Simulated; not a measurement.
# Ta2Er2O8, PBE: a self-consistent calculation at fixed positions

Program: an electronic-structure code (development build), plane waves with its own PAW datasets. The cell matches entry 1530905 of the Crystallography Open Database, at 0.979 times its volume per atom.

## Input

Lengths are in Å, energies in eV and positions fractional. Keys for the starting density, mixing and convergence are left out.

```yaml
crystal:
  lattice:
    - [5.253093, 0.0, 0.0]
    - [0.0, 5.405026, 0.0]
    - [-0.568377, 0.0, 5.035423]
  atoms:
    - { symbol: Ta, position: [0.25, 0.3049, 0.0] }
    - { symbol: Ta, position: [0.75, 0.6951, 0.0] }
    - { symbol: Er, position: [0.25, 0.7662, 0.5] }
    - { symbol: Er, position: [0.75, 0.2338, 0.5] }
    - { symbol: O, position: [0.4947, 0.4351, 0.2692] }
    - { symbol: O, position: [0.0053, 0.4351, 0.7308] }
    - { symbol: O, position: [0.5053, 0.5649, 0.7308] }
    - { symbol: O, position: [0.9947, 0.5649, 0.2692] }
    - { symbol: O, position: [0.0981, 0.0832, 0.2507] }
    - { symbol: O, position: [0.4019, 0.0832, 0.7493] }
    - { symbol: O, position: [0.9019, 0.9168, 0.7493] }
    - { symbol: O, position: [0.5981, 0.9168, 0.2507] }
kpoints:
  mp_grid: { grid: [4, 4, 4], shift: [0.0, 0.5, 0.0] }
magnetization:
  spin_polarized: false
scf:
  occupations: { method: fermi_dirac }
  lower_state_search: "off"
hamiltonian:
  pseudopotentials: { kind: paw }
  xc: pbe
basis:
  ecutwfc: 420
```

## Result

- Free energy: -48588.1128 eV per cell, -4049.0094 eV per atom (its zero depends on the PAW datasets)
- Energy extrapolated to zero smearing: -48587.4826 eV per cell
- Valence electrons: 118
- k-points at the start of the run: 20
- Spin: not polarised

Electrons near each atom are the smooth valence density's integral over a sphere (radii in Å: Ta 1.40, Er 1.40, O 0.95). The spheres may overlap, only waves up to 11 Å⁻¹ are summed, and the values aren't ionic charges.

| Atom | Electrons |
|---|---|
| Ta 1 | 11.77 |
| Ta 2 | 11.77 |
| Er 3 | 20.42 |
| Er 4 | 20.42 |
| O 5 | 5.85 |
| O 6 | 5.85 |
| O 7 | 5.85 |
| O 8 | 5.85 |
| O 9 | 5.70 |
| O 10 | 5.70 |
| O 11 | 5.70 |
| O 12 | 5.70 |

Long-wave Fourier components of the smooth valence density, as its integral over the cell times exp(-iG·r), in electrons:

| h k l | d, Å | Re | Im |
|---|---|---|---|
| 0 1 0 | 5.405 | -3.88 | 0.00 |
| 0 0 1 | 5.035 | -20.3 | 0.00 |
| 1 1 0 | 3.755 | 11.4 | 0.00 |
| 1 -1 0 | 3.755 | -11.4 | 0.00 |
| 0 1 1 | 3.684 | -6.38 | 0.00 |
| 0 1 -1 | 3.684 | -6.38 | 0.00 |
| 1 1 -1 | 3.134 | -42.0 | 0.00 |
| 1 -1 -1 | 3.134 | 42.0 | 0.00 |
| 1 1 1 | 2.900 | -40.0 | 0.00 |
| 1 -1 1 | 2.900 | 40.0 | 0.00 |
| 0 2 0 | 2.703 | -15.3 | 0.00 |
| 2 0 0 | 2.610 | -15.4 | 0.00 |
| 0 0 2 | 2.518 | 4.50 | 0.00 |
| 2 0 -1 | 2.431 | 26.7 | 0.00 |

This state isn't known to be the ground state.
